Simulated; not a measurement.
# ClY, r2SCAN: a self-consistent calculation at fixed positions

Program: an electronic-structure code (development build), plane waves with its own PAW datasets. The cell is a known structure type with other elements put in, at an estimated volume. It was generated, and needn't be a real material.

## Input

Lengths are in Å, energies in eV and positions fractional. Keys for the starting density, mixing and convergence are left out.

```yaml
crystal:
  lattice:
    - [0.0, 3.078329, 3.078329]
    - [3.078329, 0.0, 3.078329]
    - [3.078329, 3.078329, 0.0]
  atoms:
    - { symbol: Cl, position: [0.5, 0.5, 0.5] }
    - { symbol: "Y", position: [0.0, 0.0, 0.0] }
kpoints:
  mp_grid: { grid: [5, 5, 5], shift: [0.0, 0.0, 0.0] }
magnetization:
  spin_polarized: false
scf:
  occupations: { method: fermi_dirac }
  lower_state_search: "off"
hamiltonian:
  pseudopotentials: { kind: paw }
  xc: r2scan
basis:
  ecutwfc: 500
```

## Result

- Free energy: -4945.2032 eV per cell, -2472.6016 eV per atom (its zero depends on the PAW datasets)
- Energy extrapolated to zero smearing: -4945.1686 eV per cell
- Valence electrons: 18
- k-points at the start of the run: 10
- Spin: not polarised

Electrons near each atom are the smooth valence density's integral over a sphere (radii in Å: Cl 1.28, Y 1.40). The spheres may overlap, only waves up to 11 Å⁻¹ are summed, and the values aren't ionic charges.

| Atom | Electrons |
|---|---|
| Cl 1 | 6.21 |
| Y 2 | 8.73 |

Long-wave Fourier components of the smooth valence density, as its integral over the cell times exp(-iG·r), in electrons:

| h k l | d, Å | Re | Im |
|---|---|---|---|
| 0 1 0 | 3.554 | 1.90 | 0.00 |
| 1 0 0 | 3.554 | 1.90 | 0.00 |
| 0 0 1 | 3.554 | 1.90 | 0.00 |
| 1 1 1 | 3.554 | 1.90 | 0.00 |
| 0 1 1 | 3.078 | 8.88 | 0.00 |
| 1 0 1 | 3.078 | 8.88 | 0.00 |
| 1 1 0 | 3.078 | 8.88 | 0.00 |
| 0 1 -1 | 2.177 | 5.22 | 0.00 |
| 1 0 -1 | 2.177 | 5.22 | 0.00 |
| 1 1 2 | 2.177 | 5.22 | 0.00 |
| 1 2 1 | 2.177 | 5.22 | 0.00 |
| 1 -1 0 | 2.177 | 5.22 | 0.00 |
| 2 1 1 | 2.177 | 5.22 | 0.00 |
| 0 2 1 | 1.856 | 1.43 | 0.00 |

This state isn't known to be the ground state.
